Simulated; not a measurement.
# CeGa2Pd, r2SCAN: a self-consistent calculation at fixed positions

Program: an electronic-structure code (development build), plane waves with its own PAW datasets. The cell is a known structure type with other elements put in, then strained and with its atoms displaced. It was generated, and needn't be a real material.

## Input

Lengths are in Å, energies in eV and positions fractional. Keys for the starting density, mixing and convergence are left out.

```yaml
crystal:
  lattice:
    - [0.028297, 3.414661, 3.406174]
    - [3.398338, 0.086915, 3.347556]
    - [3.449894, 3.407599, 0.035359]
  atoms:
    - { symbol: Ce, position: [0.990623, 0.000113, 0.005281] }
    - { symbol: Ga, position: [0.254437, 0.253353, 0.232599] }
    - { symbol: Ga, position: [0.74752, 0.756022, 0.741042] }
    - { symbol: Pd, position: [0.497375, 0.522207, 0.495304] }
kpoints:
  mp_grid: { grid: [5, 5, 5], shift: [0.0, 0.0, 0.5] }
magnetization:
  spin_polarized: false
scf:
  occupations: { method: fermi_dirac }
  lower_state_search: standard
hamiltonian:
  pseudopotentials: { kind: paw }
  xc: r2scan
basis:
  ecutwfc: 500
```

## Result

- Free energy: -21158.1462 eV per cell, -5289.5365 eV per atom (its zero depends on the PAW datasets)
- Energy extrapolated to zero smearing: -21158.0606 eV per cell
- Valence electrons: 56
- k-points at the start of the run: 63
- Spin: not polarised

Electrons near each atom are the smooth valence density's integral over a sphere (radii in Å: Ce 1.40, Ga 1.40, Pd 1.40). The spheres may overlap, only waves up to 11 Å⁻¹ are summed, and the values aren't ionic charges.

| Atom | Electrons |
|---|---|
| Ce 1 | 9.40 |
| Ga 2 | 12.07 |
| Ga 3 | 12.07 |
| Pd 4 | 17.17 |

Long-wave Fourier components of the smooth valence density, as its integral over the cell times exp(-iG·r), in electrons:

| h k l | d, Å | Re | Im |
|---|---|---|---|
| 1 1 1 | 3.959 | -7.50 | 1.46 |
| 1 0 0 | 3.916 | -7.76 | 0.17 |
| 0 0 1 | 3.903 | -6.77 | -0.60 |
| 0 1 0 | 3.825 | -7.04 | 1.91 |
| 0 1 1 | 3.409 | -1.15 | -2.63 |
| 1 0 1 | 3.366 | -1.16 | -0.76 |
| 1 1 0 | 3.358 | -1.31 | -0.54 |
| 1 1 2 | 2.424 | 28.1 | 1.43 |
| 2 1 1 | 2.411 | 28.1 | 0.15 |
| 1 0 -1 | 2.401 | 27.9 | -1.28 |
| 1 2 1 | 2.384 | 27.5 | -1.82 |
| 1 -1 0 | 2.367 | 27.4 | 1.97 |
| 0 1 -1 | 2.345 | 27.0 | -3.21 |
| 1 2 2 | 2.065 | -5.15 | 1.61 |

This state isn't known to be the ground state.
